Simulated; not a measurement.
# Co6MgP4, a composed functional +U: a self-consistent calculation at fixed positions

Program: an electronic-structure code (development build), plane waves with its own PAW datasets. The cell matches entry 1531398 of the Crystallography Open Database, at 0.981 times its volume per atom.

## Input

Lengths are in Å, energies in eV and positions fractional. Keys for the starting density, mixing and convergence are left out.

```yaml
crystal:
  lattice:
    - [3.283226, 5.686713, 0.0]
    - [-3.283226, 5.686713, 0.0]
    - [0.0, 0.0, 3.35824]
  atoms:
    - { symbol: Co, position: [0.5355, 0.929, 0.0] }
    - { symbol: Co, position: [0.929, 0.5355, 0.0] }
    - { symbol: Co, position: [0.5355, 0.5355, 0.0] }
    - { symbol: Co, position: [0.1996, 0.6008, 0.5] }
    - { symbol: Co, position: [0.6008, 0.1996, 0.5] }
    - { symbol: Co, position: [0.1996, 0.1996, 0.5] }
    - { symbol: Mg, position: [0.0, 0.0, 0.0] }
    - { symbol: P, position: [0.8151, 0.3698, 0.5] }
    - { symbol: P, position: [0.3698, 0.8151, 0.5] }
    - { symbol: P, position: [0.8151, 0.8151, 0.5] }
    - { symbol: P, position: [0.3333, 0.3334, 0.0] }
kpoints:
  mp_grid: { grid: [3, 3, 5], shift: [0.0, 0.0, 0.0] }
magnetization:
  spin_polarized: false
scf:
  occupations: { method: fermi_dirac }
  lower_state_search: "off"
hamiltonian:
  pseudopotentials: { kind: paw }
  xc:
    exchange: { pbe: { weight: 1.0, kappa: 1.095, mu: 0.1239 } }
    correlation: lyp
  hubbard: { projectors: atomic, sites: [{ species: Co, l: d, u_eff: 4.79 }] }
basis:
  ecutwfc: 420
```

## Result

- Free energy: -35394.6190 eV per cell, -3217.6926 eV per atom (its zero depends on the PAW datasets)
- Energy extrapolated to zero smearing: -35394.5306 eV per cell
- Valence electrons: 132
- k-points at the start of the run: 12
- Spin: not polarised

Electrons near each atom are the smooth valence density's integral over a sphere (radii in Å: Co 1.39, Mg 1.40, P 1.39). The spheres may overlap, only waves up to 11 Å⁻¹ are summed, and the values aren't ionic charges.

| Atom | Electrons |
|---|---|
| Co 1 | 17.41 |
| Co 2 | 17.41 |
| Co 3 | 17.41 |
| Co 4 | 17.54 |
| Co 5 | 17.53 |
| Co 6 | 17.53 |
| Mg 7 | 9.07 |
| P 8 | 5.14 |
| P 9 | 5.14 |
| P 10 | 5.14 |
| P 11 | 5.38 |

Eigenvalues of the Hubbard occupation matrices (for one spin):

- Co 1 3d: 0.76 0.81 0.86 0.88 0.95
- Co 2 3d: 0.76 0.81 0.86 0.88 0.95
- Co 3 3d: 0.76 0.81 0.86 0.88 0.95
- Co 4 3d: 0.82 0.82 0.85 0.89 0.92
- Co 5 3d: 0.82 0.82 0.85 0.89 0.92
- Co 6 3d: 0.82 0.82 0.85 0.89 0.92

Long-wave Fourier components of the smooth valence density, as its integral over the cell times exp(-iG·r), in electrons:

| h k l | d, Å | Re | Im |
|---|---|---|---|
| 0 1 0 | 5.687 | -11.8 | -5.85 |
| 1 0 0 | 5.687 | -11.8 | -5.86 |
| 1 1 0 | 5.687 | -11.8 | 5.86 |
| 0 0 1 | 3.358 | 3.01 | 0.00 |
| 1 -1 0 | 3.283 | -8.32 | 0.00 |
| 1 2 0 | 3.283 | -8.32 | 0.00 |
| 2 1 0 | 3.283 | -8.32 | 0.00 |
| 0 1 1 | 2.892 | -4.92 | 24.1 |
| 0 1 -1 | 2.892 | -4.92 | 24.1 |
| 1 0 1 | 2.892 | -4.92 | 24.1 |
| 1 0 -1 | 2.892 | -4.92 | 24.1 |
| 1 1 1 | 2.892 | -4.92 | -24.1 |
| 1 1 -1 | 2.892 | -4.92 | -24.1 |
| 0 2 0 | 2.843 | 17.7 | -22.4 |

This state isn't known to be the ground state.
